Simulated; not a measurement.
# W2O6, PBE: a self-consistent calculation at fixed positions

Program: an electronic-structure code (development build), plane waves with its own PAW datasets. The cell matches entry 1521533 of the Crystallography Open Database, at 0.993 times its volume per atom.

## Input

Lengths are in Å, energies in eV and positions fractional. Keys for the starting density, mixing and convergence are left out.

```yaml
crystal:
  lattice:
    - [5.291439, 0.0, 0.0]
    - [0.0, 5.291439, 0.0]
    - [0.0, 0.0, 3.926148]
  atoms:
    - { symbol: W, position: [0.25, 0.25, 0.9336] }
    - { symbol: W, position: [0.75, 0.75, 0.0664] }
    - { symbol: O, position: [0.0, 0.0, 0.0] }
    - { symbol: O, position: [0.5, 0.0, 0.0] }
    - { symbol: O, position: [0.5, 0.5, 0.0] }
    - { symbol: O, position: [0.0, 0.5, 0.0] }
    - { symbol: O, position: [0.25, 0.25, 0.494] }
    - { symbol: O, position: [0.75, 0.75, 0.506] }
kpoints:
  mp_grid: { grid: [4, 4, 5], shift: [0.5, 0.5, 0.0] }
magnetization:
  spin_polarized: false
scf:
  occupations: { method: cold, width: 0.0205 }
  lower_state_search: "off"
hamiltonian:
  pseudopotentials: { kind: paw }
  xc: pbe
basis:
  ecutwfc: 420
```

## Result

- Free energy: -24176.6549 eV per cell, -3022.0819 eV per atom (its zero depends on the PAW datasets)
- Energy extrapolated to zero smearing: -24176.6549 eV per cell
- Valence electrons: 64
- k-points at the start of the run: 9
- Spin: not polarised

Electrons near each atom are the smooth valence density's integral over a sphere (radii in Å: W 1.40, O 0.95). The spheres may overlap, only waves up to 11 Å⁻¹ are summed, and the values aren't ionic charges.

| Atom | Electrons |
|---|---|
| W 1 | 13.80 |
| W 2 | 13.80 |
| O 3 | 5.83 |
| O 4 | 5.83 |
| O 5 | 5.83 |
| O 6 | 5.83 |
| O 7 | 5.83 |
| O 8 | 5.83 |

Long-wave Fourier components of the smooth valence density, as its integral over the cell times exp(-iG·r), in electrons:

| h k l | d, Å | Re | Im |
|---|---|---|---|
| 0 0 1 | 3.926 | 26.6 | 0.00 |
| 1 1 0 | 3.742 | -27.3 | 0.00 |
| 1 -1 0 | 3.742 | 27.3 | 0.00 |
| 0 1 1 | 3.153 | 5.81 | 0.00 |
| 0 1 -1 | 3.153 | -5.81 | 0.00 |
| 1 0 1 | 3.153 | 5.81 | 0.00 |
| 1 0 -1 | 3.153 | -5.81 | 0.00 |
| 1 1 1 | 2.709 | -3.18 | 0.00 |
| 1 1 -1 | 2.709 | -3.18 | 0.00 |
| 1 -1 1 | 2.709 | 3.18 | 0.00 |
| 1 -1 -1 | 2.709 | 3.18 | 0.00 |
| 0 2 0 | 2.646 | -3.96 | 0.00 |
| 2 0 0 | 2.646 | -3.96 | 0.00 |
| 0 2 1 | 2.194 | 11.9 | 0.00 |

This state isn't known to be the ground state.
